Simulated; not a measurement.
# Te8Ce4, PBE +U: a self-consistent calculation at fixed positions

Program: an electronic-structure code (development build), plane waves with its own PAW datasets. The cell matches entry 9008336 of the Crystallography Open Database, at 1.019 times its volume per atom.

## Input

Lengths are in Å, energies in eV and positions fractional. Keys for the starting density, mixing and convergence are left out.

```yaml
crystal:
  lattice:
    - [4.54845841, 4.54845841, 0.0]
    - [4.54845841, -4.54845841, 0.0]
    - [0.0, 0.0, 9.1774205]
  atoms:
    - { symbol: Te, position: [0.0, 0.0, 0.0], spin: 0.0 }
    - { symbol: Te, position: [0.5, 0.5, 0.0], spin: 0.0 }
    - { symbol: Te, position: [0.0, 0.5, 0.0], spin: 0.0 }
    - { symbol: Te, position: [0.5, 0.0, 0.0], spin: 0.0 }
    - { symbol: Te, position: [0.25, 0.25, 0.625], spin: 0.0 }
    - { symbol: Te, position: [0.75, 0.75, 0.625], spin: 0.0 }
    - { symbol: Te, position: [0.25, 0.75, 0.375], spin: 0.0 }
    - { symbol: Te, position: [0.75, 0.25, 0.375], spin: 0.0 }
    - { symbol: Ce, position: [0.25, 0.25, 0.26], spin: 1.0 }
    - { symbol: Ce, position: [0.75, 0.75, 0.26], spin: -1.0 }
    - { symbol: Ce, position: [0.25, 0.75, 0.74], spin: 1.0 }
    - { symbol: Ce, position: [0.75, 0.25, 0.74], spin: -1.0 }
kpoints:
  mp_grid: { grid: [3, 3, 2], shift: [0.0, 0.0, 0.5] }
magnetization:
  spin_polarized: true
scf:
  occupations: { method: fermi_dirac, width: 0.0243 }
hamiltonian:
  pseudopotentials: { kind: paw }
  xc: pbe
  hubbard:
    projectors: all-electron-ortho-atomic
    sites: [{ species: Ce, l: f, u_eff: 6.46 }]
basis:
  ecutwfc: 420
```

## Result

- Free energy: -82154.0117 eV per cell, -6846.1676 eV per atom (its zero depends on the PAW datasets)
- Energy extrapolated to zero smearing: -82153.9981 eV per cell
- Valence electrons: 176
- k-points at the start of the run: 4
- Spin: collinear
- Total spin moment of the cell: about 0.0 μB

Electrons near each atom are the smooth valence density's integral over a sphere (radii in Å: Te 1.40, Ce 1.40). The spheres may overlap, only waves up to 11 Å⁻¹ are summed, and the values aren't ionic charges. The spin moments are the program's own, from other spheres that don't overlap.

| Atom | Electrons | Spin moment, μB |
|---|---|---|
| Te 1 | 14.12 | 0.00 |
| Te 2 | 14.12 | 0.00 |
| Te 3 | 14.12 | 0.00 |
| Te 4 | 14.12 | 0.00 |
| Te 5 | 14.15 | 0.00 |
| Te 6 | 14.15 | 0.00 |
| Te 7 | 14.15 | 0.00 |
| Te 8 | 14.15 | 0.00 |
| Ce 9 | 9.22 | 1.00 |
| Ce 10 | 9.22 | -1.00 |
| Ce 11 | 9.22 | 1.00 |
| Ce 12 | 9.22 | -1.00 |

Long-wave Fourier components of the smooth valence density, as its integral over the cell times exp(-iG·r), in electrons:

| h k l | d, Å | Re | Im |
|---|---|---|---|
| 0 0 1 | 9.177 | 14.7 | 0.00 |
| 0 0 2 | 4.589 | 19.6 | 0.00 |
| 1 1 1 | 4.075 | 0.00 | -6.26 |
| 1 1 -1 | 4.075 | 0.00 | 6.26 |
| 1 -1 1 | 4.075 | 0.00 | 6.26 |
| 1 -1 -1 | 4.075 | 0.00 | -6.26 |
| 1 1 2 | 3.230 | 0.00 | 37.6 |
| 1 1 -2 | 3.230 | 0.00 | -37.6 |
| 1 -1 2 | 3.230 | 0.00 | -37.6 |
| 1 -1 -2 | 3.230 | 0.00 | 37.6 |
| 0 2 0 | 3.216 | -20.4 | 0.00 |
| 2 0 0 | 3.216 | -20.4 | 0.00 |
| 0 0 3 | 3.059 | 68.4 | 0.00 |
| 0 2 1 | 3.035 | 66.0 | 0.00 |

This state isn't known to be the ground state. An open f shell has many self-consistent states, and a run often ends in a higher one.
